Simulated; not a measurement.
# Br8HgCd3, r2SCAN: a self-consistent calculation at fixed positions

Program: an electronic-structure code (development build), plane waves with its own PAW datasets. The cell is a crystal's, with a point defect. It was generated, and needn't be a real material.

## Input

Lengths are in Å, energies in eV and positions fractional. Keys for the starting density, mixing and convergence are left out.

```yaml
crystal:
  lattice:
    - [6.151733, 3.182975, 0.139152]
    - [-2.253038, 3.533646, -0.067869]
    - [0.326273, -0.058649, 12.311902]
  atoms:
    - { symbol: Br, position: [0.140305, 0.535464, 0.98642] }
    - { symbol: Br, position: [0.677776, 0.037505, 0.013487] }
    - { symbol: Br, position: [0.377437, 0.949325, 0.506271] }
    - { symbol: Br, position: [0.817579, 0.467892, 0.4994] }
    - { symbol: Hg, position: [0.109723, 0.540082, 0.388557] }
    - { symbol: Cd, position: [0.724174, 0.96709, 0.373123] }
    - { symbol: Cd, position: [0.368991, 0.958843, 0.874874] }
    - { symbol: Cd, position: [0.802993, 0.491684, 0.857247] }
    - { symbol: Br, position: [0.964615, 0.934525, 0.249459] }
    - { symbol: Br, position: [0.49849, 0.515544, 0.24775] }
    - { symbol: Br, position: [0.019695, 0.964881, 0.74208] }
    - { symbol: Br, position: [0.517546, 0.466274, 0.742634] }
kpoints:
  mp_grid: { grid: [3, 4, 2], shift: [0.5, 0.5, 0.5] }
magnetization:
  spin_polarized: false
scf:
  occupations: { method: cold, width: 0.0848 }
  lower_state_search: "off"
hamiltonian:
  pseudopotentials: { kind: paw }
  xc: r2scan
total_charge: 2
basis:
  ecutwfc: 500
```

## Result

- Free energy: -60991.3135 eV per cell, -5082.6095 eV per atom (its zero depends on the PAW datasets)
- Energy extrapolated to zero smearing: -60991.3159 eV per cell
- Valence electrons: 134
- k-points at the start of the run: 12
- Spin: not polarised

Electrons near each atom are the smooth valence density's integral over a sphere (radii in Å: Br 1.40, Hg 1.40, Cd 1.40). The spheres may overlap, only waves up to 11 Å⁻¹ are summed, and the values aren't ionic charges.

| Atom | Electrons |
|---|---|
| Br 1 | 5.94 |
| Br 2 | 5.92 |
| Br 3 | 5.87 |
| Br 4 | 6.14 |
| Hg 5 | 18.44 |
| Cd 6 | 18.82 |
| Cd 7 | 18.45 |
| Cd 8 | 18.53 |
| Br 9 | 6.22 |
| Br 10 | 5.84 |
| Br 11 | 5.92 |
| Br 12 | 6.06 |

Long-wave Fourier components of the smooth valence density, as its integral over the cell times exp(-iG·r), in electrons:

| h k l | d, Å | Re | Im |
|---|---|---|---|
| 0 0 1 | 12.300 | -3.03 | 2.78 |
| 1 0 0 | 6.894 | 3.72 | 13.5 |
| 0 0 2 | 6.150 | -1.56 | 68.4 |
| 1 0 1 | 6.115 | -6.73 | -13.0 |
| 1 0 -1 | 5.918 | -14.1 | 7.09 |
| 1 0 2 | 4.680 | -7.76 | -0.11 |
| 1 0 -2 | 4.504 | 8.82 | -9.57 |
| 0 1 0 | 4.172 | -0.31 | 13.0 |
| 0 0 3 | 4.100 | -5.30 | -5.37 |
| 0 1 -1 | 3.989 | -2.91 | 0.02 |
| 0 1 1 | 3.914 | 5.68 | -6.56 |
| 1 -1 0 | 3.719 | -27.1 | -3.19 |
| 1 -1 1 | 3.608 | 30.0 | -25.3 |
| 1 0 3 | 3.585 | 13.5 | -11.2 |

This state isn't known to be the ground state.
